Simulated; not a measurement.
# Ho4As4, r2SCAN: a self-consistent calculation at fixed positions

Program: an electronic-structure code (development build), plane waves with its own PAW datasets. The cell is disordered. It was generated, and needn't be a real material.

## Input

Lengths are in Å, energies in eV and positions fractional. Keys for the starting density, mixing and convergence are left out.

```yaml
crystal:
  lattice:
    - [6.095135, -0.282238, -0.929471]
    - [0.802083, 5.703181, 1.038633]
    - [0.030318, -0.506371, 5.535981]
  atoms:
    - { symbol: Ho, position: [0.420066, 0.051948, 0.854632] }
    - { symbol: Ho, position: [0.967053, 0.760521, 0.920062] }
    - { symbol: Ho, position: [0.387075, 0.523142, 0.318707] }
    - { symbol: Ho, position: [0.848406, 0.288766, 0.65723] }
    - { symbol: As, position: [0.496884, 0.5629, 0.83086] }
    - { symbol: As, position: [0.178524, 0.099123, 0.259976] }
    - { symbol: As, position: [0.591085, 0.955522, 0.380617] }
    - { symbol: As, position: [0.783757, 0.367653, 0.141407] }
kpoints:
  mp_grid: { grid: [3, 3, 4], shift: [0.0, 0.5, 0.5] }
magnetization:
  spin_polarized: false
scf:
  occupations: { method: fermi_dirac }
  lower_state_search: standard
hamiltonian:
  pseudopotentials: { kind: paw }
  xc: r2scan
basis:
  ecutwfc: 500
```

## Result

- Free energy: -64776.2444 eV per cell, -8097.0305 eV per atom (its zero depends on the PAW datasets)
- Energy extrapolated to zero smearing: -64775.5150 eV per cell
- Valence electrons: 144
- k-points at the start of the run: 18
- Spin: not polarised

Electrons near each atom are the smooth valence density's integral over a sphere (radii in Å: Ho 1.40, As 1.40). The spheres may overlap, only waves up to 11 Å⁻¹ are summed, and the values aren't ionic charges.

| Atom | Electrons |
|---|---|
| Ho 1 | 18.97 |
| Ho 2 | 18.95 |
| Ho 3 | 19.00 |
| Ho 4 | 19.03 |
| As 5 | 14.30 |
| As 6 | 14.08 |
| As 7 | 14.09 |
| As 8 | 14.27 |

Long-wave Fourier components of the smooth valence density, as its integral over the cell times exp(-iG·r), in electrons:

| h k l | d, Å | Re | Im |
|---|---|---|---|
| 1 0 0 | 6.093 | -17.6 | 6.04 |
| 0 1 0 | 5.812 | -1.52 | -11.6 |
| 0 0 1 | 5.477 | 13.5 | 0.64 |
| 1 0 -1 | 4.408 | 21.7 | -6.32 |
| 1 1 0 | 4.378 | 10.9 | -13.3 |
| 0 1 1 | 4.199 | -4.41 | 16.4 |
| 1 -1 0 | 4.051 | -7.62 | -7.15 |
| 1 0 1 | 3.805 | -4.82 | 2.84 |
| 0 1 -1 | 3.803 | 3.47 | 9.91 |
| 1 -1 -1 | 3.552 | -8.94 | -19.3 |
| 1 1 -1 | 3.473 | -4.03 | 7.55 |
| 1 1 1 | 3.369 | -4.97 | 2.12 |
| 2 0 0 | 3.046 | 16.2 | 31.0 |
| 1 -1 1 | 3.025 | 16.3 | -44.9 |

This state isn't known to be the ground state.
